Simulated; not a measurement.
# TmAgCs2Br6, PBE +U: a self-consistent calculation at fixed positions

Program: an electronic-structure code (development build), plane waves with its own PAW datasets. The cell is a known structure type with other elements put in, at an estimated volume. It was generated, and needn't be a real material.

## Input

Lengths are in Å, energies in eV and positions fractional. Keys for the starting density, mixing and convergence are left out.

```yaml
crystal:
  lattice:
    - [0.0, 5.70633766, 5.70633766]
    - [5.70633766, 0.0, 5.70633766]
    - [5.70633766, 5.70633766, 0.0]
  atoms:
    - { symbol: Tm, position: [0.0, 0.0, 0.0], spin: 2.0 }
    - { symbol: Ag, position: [0.5, 0.5, 0.5] }
    - { symbol: Cs, position: [0.25, 0.25, 0.25] }
    - { symbol: Cs, position: [0.75, 0.75, 0.75] }
    - { symbol: Br, position: [0.754103435, 0.245896565, 0.245896565] }
    - { symbol: Br, position: [0.245896565, 0.754103435, 0.754103435] }
    - { symbol: Br, position: [0.245896565, 0.754103435, 0.245896565] }
    - { symbol: Br, position: [0.754103435, 0.245896565, 0.754103435] }
    - { symbol: Br, position: [0.245896565, 0.245896565, 0.754103435] }
    - { symbol: Br, position: [0.754103435, 0.754103435, 0.245896565] }
kpoints:
  mp_grid: { grid: [3, 3, 3], shift: [0.0, 0.0, 0.0] }
magnetization:
  spin_polarized: true
scf:
  occupations: { method: fermi_dirac, width: 0.0136 }
hamiltonian:
  pseudopotentials: { kind: paw }
  xc: pbe
  hubbard:
    projectors: all-electron-ortho-atomic
    sites: [{ species: Tm, l: f, u_eff: 5.77 }]
basis:
  ecutwfc: 420
```

## Result

- Free energy: -48557.2784 eV per cell, -4855.7278 eV per atom (its zero depends on the PAW datasets)
- Energy extrapolated to zero smearing: -48557.2784 eV per cell
- Valence electrons: 102
- k-points at the start of the run: 14 (the crystal's symmetry wasn't imposed)
- Spin: collinear
- Total spin moment of the cell: about 2.0 μB

Electrons near each atom are the smooth valence density's integral over a sphere (radii in Å: Tm 1.40, Ag 1.40, Cs 1.40, Br 1.40). The spheres may overlap, only waves up to 11 Å⁻¹ are summed, and the values aren't ionic charges. The spin moments are the program's own, from other spheres that don't overlap.

| Atom | Electrons | Spin moment, μB |
|---|---|---|
| Tm 1 | 20.60 | 1.93 |
| Ag 2 | 17.80 | 0.01 |
| Cs 3 | 6.68 | 0.00 |
| Cs 4 | 6.68 | 0.00 |
| Br 5 | 6.08 | 0.01 |
| Br 6 | 6.08 | 0.01 |
| Br 7 | 6.08 | 0.01 |
| Br 8 | 6.08 | 0.01 |
| Br 9 | 6.08 | 0.01 |
| Br 10 | 6.08 | 0.01 |

Eigenvalues of the Hubbard occupation matrices (spin up; spin down):

- Tm 1 4f: 1.00 1.00 1.00 1.00 1.00 1.00 1.00; 0.05 0.05 1.00 1.00 1.00 1.00 1.00

Long-wave Fourier components of the smooth valence density, as its integral over the cell times exp(-iG·r), in electrons:

| h k l | d, Å | Re | Im |
|---|---|---|---|
| 0 0 1 | 6.589 | 4.28 | 0.00 |
| 0 1 0 | 6.589 | 4.28 | 0.00 |
| 1 0 0 | 6.589 | 4.28 | 0.00 |
| 1 1 1 | 6.589 | 4.28 | 0.00 |
| 0 1 1 | 5.706 | 35.1 | 0.00 |
| 1 0 1 | 5.706 | 35.1 | 0.00 |
| 1 1 0 | 5.706 | 35.1 | 0.00 |
| 0 1 -1 | 4.035 | 33.4 | 0.00 |
| 1 0 -1 | 4.035 | 33.4 | 0.00 |
| 1 1 2 | 4.035 | 33.4 | 0.00 |
| 1 -1 0 | 4.035 | 33.4 | 0.00 |
| 1 2 1 | 4.035 | 33.4 | 0.00 |
| 2 1 1 | 4.035 | 33.4 | 0.00 |
| 0 1 2 | 3.441 | 2.68 | 0.00 |

This state isn't known to be the ground state. An open f shell has many self-consistent states, and a run often ends in a higher one.
